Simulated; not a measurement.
# Os4Se8, a composed functional: a self-consistent calculation at fixed positions

Program: an electronic-structure code (development build), plane waves with its own PAW datasets. The cell matches entry 9012407 of the Crystallography Open Database, at 0.996 times its volume per atom. It carries a charge of -2 e.

## Input

Lengths are in Å, energies in eV and positions fractional. Keys for the starting density, mixing and convergence are left out.

```yaml
crystal:
  lattice:
    - [5.9377313, 0.0, 0.0]
    - [0.0, 5.9377313, 0.0]
    - [0.0, 0.0, 5.9377313]
  atoms:
    - { symbol: Os, position: [0.0, 0.0, 0.0] }
    - { symbol: Os, position: [0.5, 0.0, 0.5] }
    - { symbol: Os, position: [0.5, 0.5, 0.0] }
    - { symbol: Os, position: [0.0, 0.5, 0.5] }
    - { symbol: Se, position: [0.382, 0.382, 0.382] }
    - { symbol: Se, position: [0.118, 0.618, 0.882] }
    - { symbol: Se, position: [0.882, 0.118, 0.618] }
    - { symbol: Se, position: [0.618, 0.882, 0.118] }
    - { symbol: Se, position: [0.618, 0.618, 0.618] }
    - { symbol: Se, position: [0.882, 0.382, 0.118] }
    - { symbol: Se, position: [0.118, 0.882, 0.382] }
    - { symbol: Se, position: [0.382, 0.118, 0.882] }
kpoints:
  mp_grid: { grid: [3, 3, 3], shift: [0.5, 0.5, 0.5] }
magnetization:
  spin_polarized: false
scf:
  occupations: { method: cold, width: 0.1183 }
  lower_state_search: "off"
hamiltonian:
  pseudopotentials: { kind: paw }
  xc: { exchange: { rpw86: 0.31, b88: 0.69 }, correlation: pbesol }
total_charge: -2
basis:
  ecutwfc: 420
```

## Result

- Free energy: -89714.4406 eV per cell, -7476.2034 eV per atom (its zero depends on the PAW datasets)
- Energy extrapolated to zero smearing: -89714.4268 eV per cell
- Valence electrons: 194
- k-points at the start of the run: 4
- Spin: not polarised

Electrons near each atom are the smooth valence density's integral over a sphere (radii in Å: Os 1.40, Se 1.40). The spheres may overlap, only waves up to 11 Å⁻¹ are summed, and the values aren't ionic charges.

| Atom | Electrons |
|---|---|
| Os 1 | 15.28 |
| Os 2 | 15.28 |
| Os 3 | 15.28 |
| Os 4 | 15.28 |
| Se 5 | 15.48 |
| Se 6 | 15.48 |
| Se 7 | 15.48 |
| Se 8 | 15.48 |
| Se 9 | 15.48 |
| Se 10 | 15.48 |
| Se 11 | 15.48 |
| Se 12 | 15.48 |

Long-wave Fourier components of the smooth valence density, as the integral over the cell of the density times exp(-iG·r), in electrons:

| h k l | d, Å | Re | Im |
|---|---|---|---|
| 1 1 1 | 3.428 | 3.74 | 0.00 |
| 1 1 -1 | 3.428 | 3.74 | 0.00 |
| 1 -1 1 | 3.428 | 3.74 | 0.00 |
| 1 -1 -1 | 3.428 | 3.74 | 0.00 |
| 0 0 2 | 2.969 | 43.8 | 0.00 |
| 0 2 0 | 2.969 | 43.8 | 0.00 |
| 2 0 0 | 2.969 | 43.8 | 0.00 |
| 0 2 1 | 2.655 | 53.7 | 0.00 |
| 0 2 -1 | 2.655 | -53.7 | 0.00 |
| 1 0 2 | 2.655 | 53.7 | 0.00 |
| 1 0 -2 | 2.655 | -53.7 | 0.00 |
| 2 1 0 | 2.655 | 53.7 | 0.00 |
| 2 -1 0 | 2.655 | -53.7 | 0.00 |
| 1 1 2 | 2.424 | -37.0 | 0.00 |

This state isn't known to be the ground state.
